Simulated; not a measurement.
# HfF2I4, a composed functional: a self-consistent calculation at fixed positions

Program: an electronic-structure code (development build), plane waves with its own PAW datasets. The system is an isolated atom, molecule or cluster in a periodic box.

## Input

Lengths are in Å, energies in eV and positions fractional. Keys for the starting density, mixing and convergence are left out.

```yaml
crystal:
  lattice:
    - [13.568959, 0.0, 0.0]
    - [0.0, 13.469572, 0.0]
    - [0.0, 0.0, 14.423398]
  atoms:
    - { symbol: Hf, position: [0.496451889, 0.489648189, 0.474813876] }
    - { symbol: F, position: [0.602050949, 0.373672342, 0.447167684] }
    - { symbol: F, position: [0.45524006, 0.504302659, 0.331361949] }
    - { symbol: I, position: [0.362615085, 0.645173199, 0.530501009] }
    - { symbol: I, position: [0.542281289, 0.471315407, 0.668638051] }
    - { symbol: I, position: [0.64777214, 0.637818918, 0.458566929] }
    - { symbol: I, position: [0.35222786, 0.354826801, 0.501871714] }
kpoints:
  mp_grid: { grid: [1, 1, 1], shift: [0.0, 0.0, 0.0] }
magnetization:
  spin_polarized: false
scf:
  occupations: { method: fermi_dirac }
  lower_state_search: "off"
hamiltonian:
  pseudopotentials: { kind: paw }
  xc: { exchange: b88, correlation: lyp }
basis:
  ecutwfc: 420
```

## Result

- Free energy: -47493.4324 eV per cell, -6784.7761 eV per atom (its zero depends on the PAW datasets)
- Energy extrapolated to zero smearing: -47493.2239 eV per cell
- Valence electrons: 108
- k-points at the start of the run: 1
- Spin: not polarised

Electrons near each atom are the smooth valence density's integral over a sphere (radii in Å: Hf 1.40, F 0.96, I 1.40). The spheres may overlap, only waves up to 11 Å⁻¹ are summed, and the values aren't ionic charges.

| Atom | Electrons |
|---|---|
| Hf 1 | 23.78 |
| F 2 | 6.61 |
| F 3 | 6.61 |
| I 4 | 15.01 |
| I 5 | 15.00 |
| I 6 | 15.01 |
| I 7 | 15.06 |

Long-wave Fourier components of the smooth valence density, as its integral over the cell times exp(-iG·r), in electrons:

| h k l | d, Å | Re | Im |
|---|---|---|---|
| 0 0 1 | 14.423 | -91.7 | 0.97 |
| 1 0 0 | 13.569 | -83.9 | -6.44 |
| 0 1 0 | 13.470 | -84.1 | 3.06 |
| 1 0 1 | 9.883 | 71.2 | 6.29 |
| 1 0 -1 | 9.883 | 67.8 | 9.28 |
| 0 1 1 | 9.844 | 71.0 | -5.36 |
| 0 1 -1 | 9.844 | 67.8 | -2.47 |
| 1 1 0 | 9.559 | 62.2 | 2.66 |
| 1 -1 0 | 9.559 | 75.0 | 2.20 |
| 1 1 1 | 7.968 | -49.2 | 2.56 |
| 1 1 -1 | 7.968 | -48.1 | -8.25 |
| 1 -1 1 | 7.968 | -59.8 | -6.50 |
| 1 -1 -1 | 7.968 | -64.0 | -2.54 |
| 0 0 2 | 7.212 | 58.8 | 5.83 |

This state isn't known to be the ground state.
